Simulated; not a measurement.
# NaScO2, PBE: a self-consistent calculation at fixed positions

Program: an electronic-structure code (development build), plane waves with its own PAW datasets. The cell matches entry 1537430 of the Crystallography Open Database, at 1.044 times its volume per atom.

## Input

Lengths are in Å, energies in eV and positions fractional. Keys for the starting density, mixing and convergence are left out.

```yaml
crystal:
  lattice:
    - [3.211973, 0.0, 0.0]
    - [-1.605987, 2.781654, 0.0]
    - [0.0, -1.854433, 5.502082]
  atoms:
    - { symbol: Na, position: [0.5, 0.0, 0.5] }
    - { symbol: Sc, position: [0.0, 0.0, 0.0] }
    - { symbol: O, position: [0.262, 0.524, 0.786] }
    - { symbol: O, position: [0.738, 0.476, 0.214] }
kpoints:
  mp_grid: { grid: [7, 7, 3], shift: [0.0, 0.5, 0.5] }
magnetization:
  spin_polarized: false
scf:
  occupations: { method: fermi_dirac }
  lower_state_search: "off"
hamiltonian:
  pseudopotentials: { kind: paw }
  xc: pbe
basis:
  ecutwfc: 420
```

## Result

- Free energy: -4763.4359 eV per cell, -1190.8590 eV per atom (its zero depends on the PAW datasets)
- Energy extrapolated to zero smearing: -4763.4359 eV per cell
- Valence electrons: 32
- k-points at the start of the run: 44
- Spin: not polarised

Electrons near each atom are the smooth valence density's integral over a sphere (radii in Å: Na 1.40, Sc 1.40, O 0.95). The spheres may overlap, only waves up to 11 Å⁻¹ are summed, and the values aren't ionic charges.

| Atom | Electrons |
|---|---|
| Na 1 | 8.45 |
| Sc 2 | 9.82 |
| O 3 | 5.68 |
| O 4 | 5.68 |

Long-wave Fourier components of the smooth valence density, as its integral over the cell times exp(-iG·r), in electrons:

| h k l | d, Å | Re | Im |
|---|---|---|---|
| 0 0 1 | 5.502 | 3.46 | 0.00 |
| 0 0 2 | 2.751 | 4.58 | 0.00 |
| 0 1 -1 | 2.743 | -1.28 | 0.00 |
| 1 0 0 | 2.743 | -1.28 | 0.00 |
| 1 -1 0 | 2.743 | -1.28 | 0.00 |
| 0 1 0 | 2.636 | 3.73 | 0.00 |
| 1 0 -1 | 2.636 | 3.73 | 0.00 |
| 1 -1 1 | 2.636 | 3.73 | 0.00 |
| 0 1 -2 | 2.307 | 17.7 | 0.00 |
| 1 0 1 | 2.307 | 17.7 | 0.00 |
| 1 -1 -1 | 2.307 | 17.7 | 0.00 |
| 0 1 1 | 2.127 | -3.57 | 0.00 |
| 1 0 -2 | 2.127 | -3.57 | 0.00 |
| 1 -1 2 | 2.127 | -3.57 | 0.00 |

This state isn't known to be the ground state.
